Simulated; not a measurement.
# LaBAl2Ru2, r2SCAN +U: a self-consistent calculation at fixed positions

Program: an electronic-structure code (development build), plane waves with its own PAW datasets. The cell is disordered. It was generated, and needn't be a real material.

## Input

Lengths are in Å, energies in eV and positions fractional. Keys for the starting density, mixing and convergence are left out.

```yaml
crystal:
  lattice:
    - [5.029909, -0.471208, 0.07518]
    - [0.488501, 4.874476, 0.216903]
    - [1.199175, 0.098709, 4.555083]
  atoms:
    - { symbol: La, position: [0.95154, 0.435182, 0.158209] }
    - { symbol: B, position: [0.412907, 0.526151, 0.40967] }
    - { symbol: Al, position: [0.27529, 0.947686, 0.983647] }
    - { symbol: Al, position: [0.54035, 0.406152, 0.811773] }
    - { symbol: Ru, position: [0.958768, 0.845732, 0.618142] }
    - { symbol: Ru, position: [0.499529, 0.992532, 0.424127] }
kpoints:
  mp_grid: { grid: [4, 4, 4], shift: [0.0, 0.0, 0.5] }
magnetization:
  spin_polarized: false
scf:
  occupations: { method: gaussian, width: 0.0171 }
  lower_state_search: "off"
hamiltonian:
  pseudopotentials: { kind: paw }
  xc: r2scan
  hubbard: { projectors: atomic, sites: [{ species: Ru, l: d, u_eff: 2.22 }] }
basis:
  ecutwfc: 500
```

## Result

- Free energy: -19277.5618 eV per cell, -3212.9270 eV per atom (its zero depends on the PAW datasets)
- Energy extrapolated to zero smearing: -19277.5617 eV per cell
- Valence electrons: 52
- k-points at the start of the run: 32
- Spin: not polarised

Electrons near each atom are the smooth valence density's integral over a sphere (radii in Å: La 1.40, B 1.15, Al 1.40, Ru 1.40). The spheres may overlap, only waves up to 11 Å⁻¹ are summed, and the values aren't ionic charges.

| Atom | Electrons |
|---|---|
| La 1 | 8.35 |
| B 2 | 2.45 |
| Al 3 | 2.17 |
| Al 4 | 2.13 |
| Ru 5 | 14.98 |
| Ru 6 | 15.09 |

Eigenvalues of the Hubbard occupation matrices (for one spin):

- Ru 5 4d: 0.77 0.79 0.82 0.83 0.92
- Ru 6 4d: 0.76 0.81 0.85 0.87 0.88

Long-wave Fourier components of the smooth valence density, as its integral over the cell times exp(-iG·r), in electrons:

| h k l | d, Å | Re | Im |
|---|---|---|---|
| 0 1 0 | 4.883 | 11.9 | 8.64 |
| 1 0 0 | 4.870 | 2.72 | 3.14 |
| 0 0 1 | 4.523 | -16.8 | -2.52 |
| 1 0 1 | 3.867 | 4.58 | 6.94 |
| 0 1 1 | 3.479 | -21.9 | -4.95 |
| 1 -1 0 | 3.478 | -6.16 | -6.56 |
| 1 1 0 | 3.419 | -8.58 | 6.58 |
| 0 1 -1 | 3.179 | -7.35 | -10.7 |
| 1 1 1 | 3.130 | -4.98 | 0.43 |
| 1 0 -1 | 2.946 | 5.45 | -8.70 |
| 1 -1 1 | 2.942 | 5.73 | 15.4 |
| 1 -1 -1 | 2.604 | -4.16 | -7.15 |
| 1 1 -1 | 2.449 | 9.66 | -12.7 |
| 0 2 0 | 2.442 | 7.59 | 9.62 |

This state isn't known to be the ground state.
